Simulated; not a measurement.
# ReP6Sr2Zn, a composed functional: a self-consistent calculation at fixed positions

Program: an electronic-structure code (development build), plane waves with its own PAW datasets. The cell is a known structure type with other elements put in, at an estimated volume. It was generated, and needn't be a real material.

## Input

Lengths are in Å, energies in eV and positions fractional. Keys for the starting density, mixing and convergence are left out.

```yaml
crystal:
  lattice:
    - [0.0, 6.415969, 0.0]
    - [6.415969, 0.0, 0.0]
    - [3.207985, 3.207985, -4.603546]
  atoms:
    - { symbol: Re, position: [0.5, 0.5, 0.0] }
    - { symbol: P, position: [0.257, 0.257, 0.486] }
    - { symbol: P, position: [0.743, 0.743, 0.514] }
    - { symbol: P, position: [0.2238, 0.2934, 0.0] }
    - { symbol: P, position: [0.2934, 0.7762, 0.0] }
    - { symbol: P, position: [0.7762, 0.7066, 0.0] }
    - { symbol: P, position: [0.7066, 0.2238, 0.0] }
    - { symbol: Sr, position: [0.75, 0.25, 0.5] }
    - { symbol: Sr, position: [0.25, 0.75, 0.5] }
    - { symbol: Zn, position: [0.0, 0.0, 0.0] }
kpoints:
  mp_grid: { grid: [2, 2, 3], shift: [0, 0, 0] }
magnetization:
  spin_polarized: false
scf:
  occupations: { method: gaussian, width: 0.0914 }
hamiltonian:
  pseudopotentials: { kind: paw }
  xc:
    exchange: pbe
    correlation: pbe
    exx: { coeff: 0.363, omega: 0.314 }
basis:
  ecutwfc: 420
```

## Result

The hybrid ran on the mesh above. Its free energy and density were then corrected to a 4×4×4 mesh, by adding the change that a PBE run showed between the two meshes.

- Free energy: -25820.0891 eV per cell, -2582.0089 eV per atom (its zero depends on the PAW datasets)
- Valence electrons: 77
- k-points at the start of the run: 8
- Spin: not polarised

Electrons near each atom are the smooth valence density's integral over a sphere (radii in Å: Re 1.40, P 1.39, Sr 1.40, Zn 1.40). The spheres may overlap, only waves up to 11 Å⁻¹ are summed, and the values aren't ionic charges.

| Atom | Electrons |
|---|---|
| Re 1 | 14.69 |
| P 2 | 4.66 |
| P 3 | 4.66 |
| P 4 | 4.70 |
| P 5 | 4.70 |
| P 6 | 4.70 |
| P 7 | 4.70 |
| Sr 8 | 8.07 |
| Sr 9 | 8.07 |
| Zn 10 | 11.78 |

Long-wave Fourier components of the smooth valence density, as its integral over the cell times exp(-iG·r), in electrons:

| h k l | d, Å | Re | Im |
|---|---|---|---|
| 0 1 0 | 5.264 | -2.71 | 0.00 |
| 1 0 0 | 5.264 | -2.71 | 0.00 |
| 0 1 1 | 5.264 | -2.71 | 0.00 |
| 1 0 1 | 5.264 | -2.71 | 0.00 |
| 0 0 1 | 4.604 | 14.4 | 0.00 |
| 1 -1 0 | 4.537 | 13.7 | 0.00 |
| 1 1 1 | 4.537 | 13.7 | 0.00 |
| 1 1 0 | 3.231 | 23.1 | 0.00 |
| 1 -1 1 | 3.231 | 23.1 | 0.00 |
| 1 -1 -1 | 3.231 | 23.1 | 0.00 |
| 1 1 2 | 3.231 | 23.1 | 0.00 |
| 0 2 1 | 3.208 | 24.2 | 0.00 |
| 2 0 1 | 3.208 | 24.2 | 0.00 |
| 0 1 -1 | 2.769 | 0.57 | 0.00 |

This state isn't known to be the ground state.
